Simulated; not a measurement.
# NCSiH5, r2SCAN: a self-consistent calculation at fixed positions

Program: an electronic-structure code (development build), plane waves with its own PAW datasets. The system is an isolated atom, molecule or cluster in a periodic box.

## Input

Lengths are in Å, energies in eV and positions fractional. Keys for the starting density, mixing and convergence are left out.

```yaml
crystal:
  lattice:
    - [13.007168, 0.0, 0.0]
    - [0.0, 10.652605, 0.0]
    - [0.0, 0.0, 10.820721]
  atoms:
    - { symbol: "N", position: [0.419202934, 0.493723076, 0.585656511], spin: 1.0 }
    - { symbol: C, position: [0.470749962, 0.55262141, 0.477589011], spin: 1.0 }
    - { symbol: Si, position: [0.611205035, 0.5300478, 0.489716504] }
    - { symbol: H, position: [0.338611573, 0.496703372, 0.562321105] }
    - { symbol: H, position: [0.443636704, 0.516978428, 0.391639332] }
    - { symbol: H, position: [0.661388427, 0.605597183, 0.395449721] }
    - { symbol: H, position: [0.646942359, 0.553878418, 0.608360668] }
    - { symbol: H, position: [0.629861442, 0.394402817, 0.462786824] }
kpoints:
  mp_grid: { grid: [1, 1, 1], shift: [0.0, 0.0, 0.0] }
magnetization:
  spin_polarized: true
scf:
  occupations: { method: fermi_dirac }
hamiltonian:
  pseudopotentials: { kind: paw }
  xc: r2scan
basis:
  ecutwfc: 500
```

## Result

- Free energy: -1352.5627 eV per cell, -169.0703 eV per atom (its zero depends on the PAW datasets)
- Energy extrapolated to zero smearing: -1352.5627 eV per cell
- Valence electrons: 18
- k-points at the start of the run: 1
- Spin: collinear
- Total spin moment of the cell: about 0.0 μB

Electrons near each atom are the smooth valence density's integral over a sphere (radii in Å: N 1.02, C 1.06, Si 1.40, H 0.66). The spheres may overlap, only waves up to 11 Å⁻¹ are summed, and the values aren't ionic charges. The spin moments are the program's own, from other spheres that don't overlap.

| Atom | Electrons | Spin moment, μB |
|---|---|---|
| N 1 | 4.93 | 0.10 |
| C 2 | 4.21 | -0.06 |
| Si 3 | 4.30 | 0.00 |
| H 4 | 0.87 | -0.01 |
| H 5 | 0.90 | 0.01 |
| H 6 | 0.75 | 0.00 |
| H 7 | 0.79 | 0.00 |
| H 8 | 0.72 | -0.01 |

Long-wave Fourier components of the smooth valence density, as its integral over the cell times exp(-iG·r), in electrons:

| h k l | d, Å | Re | Im |
|---|---|---|---|
| 1 0 0 | 13.007 | -14.2 | 0.51 |
| 0 0 1 | 10.821 | -15.6 | 1.41 |
| 0 1 0 | 10.653 | -16.3 | 2.11 |
| 1 0 1 | 8.319 | 13.9 | -1.61 |
| 1 0 -1 | 8.319 | 10.8 | 0.66 |
| 1 1 0 | 8.241 | 12.4 | -1.67 |
| 1 -1 0 | 8.241 | 13.5 | 1.66 |
| 0 1 1 | 7.591 | 14.5 | -3.35 |
| 0 1 -1 | 7.591 | 13.7 | -0.25 |
| 1 1 1 | 6.556 | -12.6 | 2.69 |
| 1 1 -1 | 6.556 | -9.19 | 0.33 |
| 1 -1 1 | 6.556 | -12.7 | -0.17 |
| 1 -1 -1 | 6.556 | -10.6 | -2.66 |
| 2 0 0 | 6.504 | 5.92 | 0.97 |

This state isn't known to be the ground state.
